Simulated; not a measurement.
# Ge8Fe6Hf, r2SCAN: a self-consistent calculation at fixed positions

Program: an electronic-structure code (development build), plane waves with its own PAW datasets. The system is an isolated atom, molecule or cluster in a periodic box.

## Input

Lengths are in Å, energies in eV and positions fractional. Keys for the starting density, mixing and convergence are left out.

```yaml
crystal:
  lattice:
    - [15.896379, 0.0, 0.0]
    - [0.0, 15.896379, 0.0]
    - [0.0, 0.0, 15.896379]
  atoms:
    - { symbol: Ge, position: [0.499984787, 0.324324899, 0.575573866] }
    - { symbol: Ge, position: [0.347853174, 0.412175625, 0.575573866] }
    - { symbol: Ge, position: [0.347853174, 0.587824375, 0.575573866] }
    - { symbol: Fe, position: [0.347868387, 0.5, 0.453144203], spin: 4 }
    - { symbol: Fe, position: [0.423934193, 0.368250262, 0.453144203], spin: 4 }
    - { symbol: Ge, position: [0.6521164, 0.412175625, 0.575573866] }
    - { symbol: Ge, position: [0.6521164, 0.587824375, 0.575573866] }
    - { symbol: Fe, position: [0.652131613, 0.5, 0.453144203], spin: 4 }
    - { symbol: Fe, position: [0.576065807, 0.368250262, 0.453144203], spin: 4 }
    - { symbol: Hf, position: [0.5, 0.5, 0.331787202] }
    - { symbol: Ge, position: [0.499984787, 0.675675101, 0.575573866] }
    - { symbol: Ge, position: [0.5, 0.5, 0.5] }
    - { symbol: Ge, position: [0.5, 0.5, 0.651147732] }
    - { symbol: Fe, position: [0.576065807, 0.631749738, 0.453144203], spin: 4 }
    - { symbol: Fe, position: [0.423934193, 0.631749738, 0.453144203], spin: 4 }
kpoints:
  mp_grid: { grid: [1, 1, 1], shift: [0.0, 0.0, 0.0] }
magnetization:
  spin_polarized: true
scf:
  occupations: { method: fermi_dirac }
hamiltonian:
  pseudopotentials: { kind: paw }
  xc: r2scan
basis:
  ecutwfc: 500
```

## Result

- Free energy: -77052.1813 eV per cell, -5136.8121 eV per atom (its zero depends on the PAW datasets)
- Energy extrapolated to zero smearing: -77052.1121 eV per cell
- Valence electrons: 234
- k-points at the start of the run: 1
- Spin: collinear

Electrons near each atom are the smooth valence density's integral over a sphere (radii in Å: Ge 1.40, Fe 1.40, Hf 1.40). The spheres may overlap, only waves up to 11 Å⁻¹ are summed, and the values aren't ionic charges. The spin moments are the program's own, from other spheres that don't overlap.

| Atom | Electrons | Spin moment, μB |
|---|---|---|
| Ge 1 | 12.88 | -0.07 |
| Ge 2 | 12.88 | -0.07 |
| Ge 3 | 12.88 | -0.07 |
| Fe 4 | 15.61 | 2.85 |
| Fe 5 | 15.61 | 2.85 |
| Ge 6 | 12.88 | -0.07 |
| Ge 7 | 12.88 | -0.07 |
| Fe 8 | 15.61 | 2.85 |
| Fe 9 | 15.61 | 2.85 |
| Hf 10 | 23.71 | -0.15 |
| Ge 11 | 12.88 | -0.07 |
| Ge 12 | 13.47 | -0.08 |
| Ge 13 | 12.73 | -0.09 |
| Fe 14 | 15.61 | 2.85 |
| Fe 15 | 15.61 | 2.85 |

Long-wave Fourier components of the smooth valence density, as its integral over the cell times exp(-iG·r), in electrons:

| h k l | d, Å | Re | Im |
|---|---|---|---|
| 0 0 1 | 15.896 | -198 | -0.27 |
| 0 1 0 | 15.896 | -186 | 0.00 |
| 1 0 0 | 15.896 | -186 | -0.01 |
| 0 1 1 | 11.240 | 156 | 5.08 |
| 0 1 -1 | 11.240 | 156 | -5.08 |
| 1 0 1 | 11.240 | 156 | 5.08 |
| 1 0 -1 | 11.240 | 156 | -5.06 |
| 1 1 0 | 11.240 | 146 | 0.01 |
| 1 -1 0 | 11.240 | 146 | 0.01 |
| 1 1 1 | 9.178 | -119 | -8.78 |
| 1 1 -1 | 9.178 | -119 | 8.77 |
| 1 -1 1 | 9.178 | -119 | -8.78 |
| 1 -1 -1 | 9.178 | -119 | 8.77 |
| 0 0 2 | 7.948 | 118 | -5.47 |

This state isn't known to be the ground state.
